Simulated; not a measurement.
# InGaTe3, PBE: a self-consistent calculation at fixed positions

Program: an electronic-structure code (development build), plane waves with its own PAW datasets. The cell is a known structure type with other elements put in, at an estimated volume. It was generated, and needn't be a real material.

## Input

Lengths are in Å, energies in eV and positions fractional. Keys for the starting density, mixing and convergence are left out.

```yaml
crystal:
  lattice:
    - [3.522276, 6.100759, 0.0]
    - [-3.522276, 6.100759, 0.0]
    - [0.0, 0.0, 7.10358]
  atoms:
    - { symbol: In, position: [0.3333, 0.3334, 0.4999] }
    - { symbol: Ga, position: [0.0, 0.0, 0.3382] }
    - { symbol: Te, position: [0.0, 0.6601, 0.23403] }
    - { symbol: Te, position: [0.3399, 0.0, 0.23403] }
    - { symbol: Te, position: [0.6601, 0.3399, 0.23403] }
kpoints:
  mp_grid: { grid: [3, 3, 3], shift: [0.0, 0.0, 0.0] }
magnetization:
  spin_polarized: false
scf:
  occupations: { method: fermi_dirac }
  lower_state_search: "off"
hamiltonian:
  pseudopotentials: { kind: paw }
  xc: pbe
basis:
  ecutwfc: 420
```

## Result

- Free energy: -30319.8329 eV per cell, -6063.9666 eV per atom (its zero depends on the PAW datasets)
- Energy extrapolated to zero smearing: -30319.7466 eV per cell
- Valence electrons: 74
- k-points at the start of the run: 14
- Spin: not polarised

Electrons near each atom are the smooth valence density's integral over a sphere (radii in Å: In 1.40, Ga 1.40, Te 1.40). The spheres may overlap, only waves up to 11 Å⁻¹ are summed, and the values aren't ionic charges.

| Atom | Electrons |
|---|---|
| In 1 | 11.32 |
| Ga 2 | 12.11 |
| Te 3 | 14.05 |
| Te 4 | 14.05 |
| Te 5 | 14.05 |

Long-wave Fourier components of the smooth valence density, as its integral over the cell times exp(-iG·r), in electrons:

| h k l | d, Å | Re | Im |
|---|---|---|---|
| 0 0 1 | 7.104 | -13.4 | -52.9 |
| 0 1 0 | 6.101 | 5.05 | -9.53 |
| 1 0 0 | 6.101 | 5.06 | -9.53 |
| 1 1 0 | 6.101 | 5.06 | 9.53 |
| 0 1 1 | 4.628 | -0.73 | 0.23 |
| 0 1 -1 | 4.628 | -0.71 | 16.9 |
| 1 0 1 | 4.628 | -0.74 | 0.23 |
| 1 0 -1 | 4.628 | -0.72 | 16.9 |
| 1 1 1 | 4.628 | -0.72 | -16.9 |
| 1 1 -1 | 4.628 | -0.74 | -0.23 |
| 0 0 2 | 3.552 | -27.3 | 2.64 |
| 1 -1 0 | 3.522 | 2.36 | -27.6 |
| 1 2 0 | 3.522 | 2.36 | -27.6 |
| 2 1 0 | 3.522 | 2.36 | 27.6 |

This state isn't known to be the ground state.
